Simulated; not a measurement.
# Ba2YbTaO6, revPBE +U: a self-consistent calculation at fixed positions

Program: an electronic-structure code (development build), plane waves with its own PAW datasets. The cell is strained, with displaced atoms. It was generated, and needn't be a real material.

## Input

Lengths are in Å, energies in eV and positions fractional. Keys for the starting density, mixing and convergence are left out.

```yaml
crystal:
  lattice:
    - [0.030115, 4.19048, 4.190984]
    - [4.147174, 0.064213, 4.156886]
    - [4.180415, 4.189623, 0.030972]
  atoms:
    - { symbol: Ba, position: [0.253661, 0.23984, 0.24371] }
    - { symbol: Ba, position: [0.756476, 0.746572, 0.737011] }
    - { symbol: Yb, position: [0.517908, 0.497529, 0.483998] }
    - { symbol: Ta, position: [0.99073, 0.003604, 0.000586] }
    - { symbol: O, position: [0.757786, 0.237918, 0.236858] }
    - { symbol: O, position: [0.232777, 0.757256, 0.246063] }
    - { symbol: O, position: [0.241143, 0.76498, 0.756569] }
    - { symbol: O, position: [0.746412, 0.237223, 0.768564] }
    - { symbol: O, position: [0.232636, 0.233942, 0.767865] }
    - { symbol: O, position: [0.763437, 0.767056, 0.224545] }
kpoints:
  mp_grid: { grid: [4, 4, 4], shift: [0.5, 0.0, 0.0] }
magnetization:
  spin_polarized: true
scf:
  occupations: { method: fermi_dirac }
hamiltonian:
  pseudopotentials: { kind: paw }
  xc: revpbe
  hubbard:
    projectors: all-electron-ortho-atomic
    sites: [{ species: Yb, l: f, u: 6.63, j: 0.75 }]
    double_counting: amf
basis:
  ecutwfc: 420
```

## Result

- Free energy: -39086.4733 eV per cell, -3908.6473 eV per atom (its zero depends on the PAW datasets)
- Energy extrapolated to zero smearing: -39086.4733 eV per cell
- Valence electrons: 93
- k-points at the start of the run: 32
- Spin: collinear
- Total spin moment of the cell: about 1.0 μB

Electrons near each atom are the smooth valence density's integral over a sphere (radii in Å: Ba 1.40, Yb 1.40, Ta 1.40, O 0.95). The spheres may overlap, only waves up to 11 Å⁻¹ are summed, and the values aren't ionic charges. The spin moments are the program's own, from other spheres that don't overlap.

| Atom | Electrons | Spin moment, μB |
|---|---|---|
| Ba 1 | 7.39 | 0.00 |
| Ba 2 | 7.39 | 0.00 |
| Yb 3 | 22.36 | 0.99 |
| Ta 4 | 12.07 | 0.00 |
| O 5 | 5.80 | 0.00 |
| O 6 | 5.75 | 0.00 |
| O 7 | 5.74 | 0.00 |
| O 8 | 5.78 | 0.00 |
| O 9 | 5.75 | 0.00 |
| O 10 | 5.80 | 0.00 |

Eigenvalues of the Hubbard occupation matrices (spin up; spin down):

- Yb 3 4f: 1.00 1.00 1.00 1.00 1.00 1.00 1.00; 0.01 1.00 1.00 1.00 1.00 1.00 1.00

Long-wave Fourier components of the smooth valence density, as the integral over the cell of the density times exp(-iG·r), in electrons:

| h k l | d, Å | Re | Im |
|---|---|---|---|
| 1 1 1 | 4.846 | -8.41 | 0.27 |
| 1 0 0 | 4.799 | -8.27 | 2.76 |
| 0 0 1 | 4.798 | -7.81 | -2.00 |
| 0 1 0 | 4.747 | -7.57 | -0.48 |
| 1 1 0 | 4.158 | 27.4 | -0.94 |
| 1 0 1 | 4.157 | 27.4 | 0.36 |
| 0 1 1 | 4.148 | 27.4 | 0.64 |
| 2 1 1 | 2.963 | 20.2 | -2.09 |
| 1 1 2 | 2.959 | 20.1 | 3.02 |
| 1 0 -1 | 2.938 | 19.8 | -2.37 |
| 1 2 1 | 2.935 | 20.2 | 1.29 |
| 0 1 -1 | 2.917 | 20.1 | -2.20 |
| 1 -1 0 | 2.914 | 19.8 | -2.43 |
| 2 1 2 | 2.528 | -9.64 | 0.55 |

This state isn't known to be the ground state.
